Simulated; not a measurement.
# Ge2CaCu2, revPBE +U with spin-orbit coupling: a self-consistent calculation at fixed positions

Program: an electronic-structure code (development build), plane waves with its own PAW datasets. The cell is a known structure type with other elements put in, at an estimated volume. It was generated, and needn't be a real material.

## Input

Lengths are in Å, energies in eV and positions fractional. Keys for the starting density, mixing and convergence are left out.

```yaml
crystal:
  lattice:
    - [0.0, 4.208978, 0.0]
    - [4.208978, 0.0, 0.0]
    - [2.104489, 2.104489, -5.423682]
  atoms:
    - { symbol: Ge, position: [0.386, 0.386, 0.228] }
    - { symbol: Ge, position: [0.614, 0.614, 0.772] }
    - { symbol: Ca, position: [0.0, 0.0, 0.0] }
    - { symbol: Cu, position: [0.75, 0.25, 0.5], spin: 1, spin_axis: [0.34017, 0.34017, -0.87668] }
    - { symbol: Cu, position: [0.25, 0.75, 0.5], spin: 1, spin_axis: [0.34017, 0.34017, -0.87668] }
kpoints:
  mp_grid: { grid: [5, 5, 4], shift: [0.5, 0.5, 0.0] }
magnetization:
  noncollinear: true
  spin_orbit: true
scf:
  occupations: { method: gaussian, width: 0.017 }
hamiltonian:
  pseudopotentials: { kind: paw_fr }
  xc: revpbe
  hubbard:
    projectors: all-electron-ortho-atomic
    sites: [{ species: Cu, l: d, u_eff: 6.31 }]
basis:
  ecutwfc: 420
```

## Result

- Free energy: -23677.3239 eV per cell, -4735.4648 eV per atom (its zero depends on the PAW datasets)
- Energy extrapolated to zero smearing: -23677.3235 eV per cell
- Valence electrons: 76
- k-points at the start of the run: 33
- Spin: spinor wavefunctions, with every site's spin moment under 0.01 μB

Electrons near each atom are the smooth valence density's integral over a sphere (radii in Å: Ge 1.40, Ca 1.40, Cu 1.40). The spheres may overlap, only waves up to 11 Å⁻¹ are summed, and the values aren't ionic charges.

| Atom | Electrons |
|---|---|
| Ge 1 | 13.05 |
| Ge 2 | 13.05 |
| Ca 3 | 8.36 |
| Cu 4 | 18.52 |
| Cu 5 | 18.52 |

Eigenvalues of the Hubbard occupation matrices (spin and orbital together):

- Cu 4 3d: 0.98 0.98 0.98 0.98 0.98 0.98 0.99 0.99 0.99 0.99
- Cu 5 3d: 0.98 0.98 0.98 0.98 0.98 0.98 0.99 0.99 0.99 0.99

Long-wave Fourier components of the smooth valence density, as its integral over the cell times exp(-iG·r), in electrons:

| h k l | d, Å | Re | Im |
|---|---|---|---|
| 0 0 1 | 5.424 | -23.4 | 0.00 |
| 0 1 0 | 3.924 | -9.89 | 0.00 |
| 0 1 1 | 3.924 | -9.89 | 0.00 |
| 1 0 0 | 3.924 | -9.89 | 0.00 |
| 1 0 1 | 3.924 | -9.89 | 0.00 |
| 1 1 1 | 2.976 | -4.42 | 0.00 |
| 1 -1 0 | 2.976 | -4.40 | 0.00 |
| 0 1 2 | 2.743 | 15.1 | 0.00 |
| 0 1 -1 | 2.743 | 15.1 | 0.00 |
| 1 0 2 | 2.743 | 15.1 | 0.00 |
| 1 0 -1 | 2.743 | 15.1 | 0.00 |
| 0 0 2 | 2.712 | 15.4 | 0.00 |
| 1 1 0 | 2.609 | 34.6 | 0.00 |
| 1 1 2 | 2.609 | 34.6 | 0.00 |

This state isn't known to be the ground state.
